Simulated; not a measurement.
# C4B2N2, HSE06: a self-consistent calculation at fixed positions

Program: an electronic-structure code (development build), plane waves with its own PAW datasets. The cell is strained, with displaced atoms. It was generated, and needn't be a real material.

## Input

Lengths are in Å, energies in eV and positions fractional. Keys for the starting density, mixing and convergence are left out.

```yaml
crystal:
  lattice:
    - [3.466528, 0.104418, 0.050042]
    - [0.10574, 3.529295, -0.024751]
    - [0.050031, -0.024436, 3.464559]
  atoms:
    - { symbol: C, position: [0.541054, 0.281213, 0.268571] }
    - { symbol: C, position: [0.496047, 0.754662, 0.744259] }
    - { symbol: B, position: [0.99765, 0.732578, 0.251703] }
    - { symbol: B, position: [0.949841, 0.233185, 0.771538] }
    - { symbol: "N", position: [0.274734, 0.003748, 0.000106] }
    - { symbol: "N", position: [0.754869, 0.971272, 0.489717] }
    - { symbol: C, position: [0.713148, 0.492499, 0.973356] }
    - { symbol: C, position: [0.293033, 0.516664, 0.46973] }
kpoints:
  mp_grid: { grid: [3, 3, 3], shift: [0, 0, 0] }
magnetization:
  spin_polarized: false
scf:
  occupations: { method: fermi_dirac }
hamiltonian:
  pseudopotentials: { kind: paw }
  xc: hse06
basis:
  ecutwfc: 420
```

## Result

The hybrid ran on the mesh above. Its free energy and density were then corrected to a 5×5×5 mesh, by adding the change that a PBE run showed between the two meshes.

- Free energy: -2080.1079 eV per cell, -260.0135 eV per atom (its zero depends on the PAW datasets)
- Valence electrons: 32
- k-points at the start of the run: 14
- Spin: not polarised

Electrons near each atom are the smooth valence density's integral over a sphere (radii in Å: C 1.06, B 1.15, N 1.02). The spheres may overlap, only waves up to 11 Å⁻¹ are summed, and the values aren't ionic charges.

| Atom | Electrons |
|---|---|
| C 1 | 5.01 |
| C 2 | 5.17 |
| B 3 | 4.72 |
| B 4 | 4.48 |
| N 5 | 5.52 |
| N 6 | 5.75 |
| C 7 | 5.29 |
| C 8 | 5.11 |

Long-wave Fourier components of the smooth valence density, as the integral over the cell of the density times exp(-iG·r), in electrons:

| h k l | d, Å | Re | Im |
|---|---|---|---|
| 0 1 0 | 3.524 | 1.20 | 0.78 |
| 0 0 1 | 3.463 | -0.14 | -0.30 |
| 1 0 0 | 3.461 | -3.46 | 1.07 |
| 1 1 0 | 2.547 | 1.44 | -0.18 |
| 0 1 -1 | 2.489 | 1.31 | -1.36 |
| 1 0 1 | 2.485 | -0.44 | -1.81 |
| 0 1 1 | 2.451 | -1.20 | -0.47 |
| 1 0 -1 | 2.413 | 0.27 | -1.55 |
| 1 -1 0 | 2.398 | 0.35 | -0.08 |
| 1 1 1 | 2.062 | 4.17 | -7.73 |
| 1 1 -1 | 2.042 | -4.52 | -7.08 |
| 1 -1 1 | 2.001 | -3.76 | -6.91 |
| 1 -1 -1 | 1.944 | 2.01 | -6.37 |
| 0 2 0 | 1.762 | 2.79 | 0.75 |

This state isn't known to be the ground state.
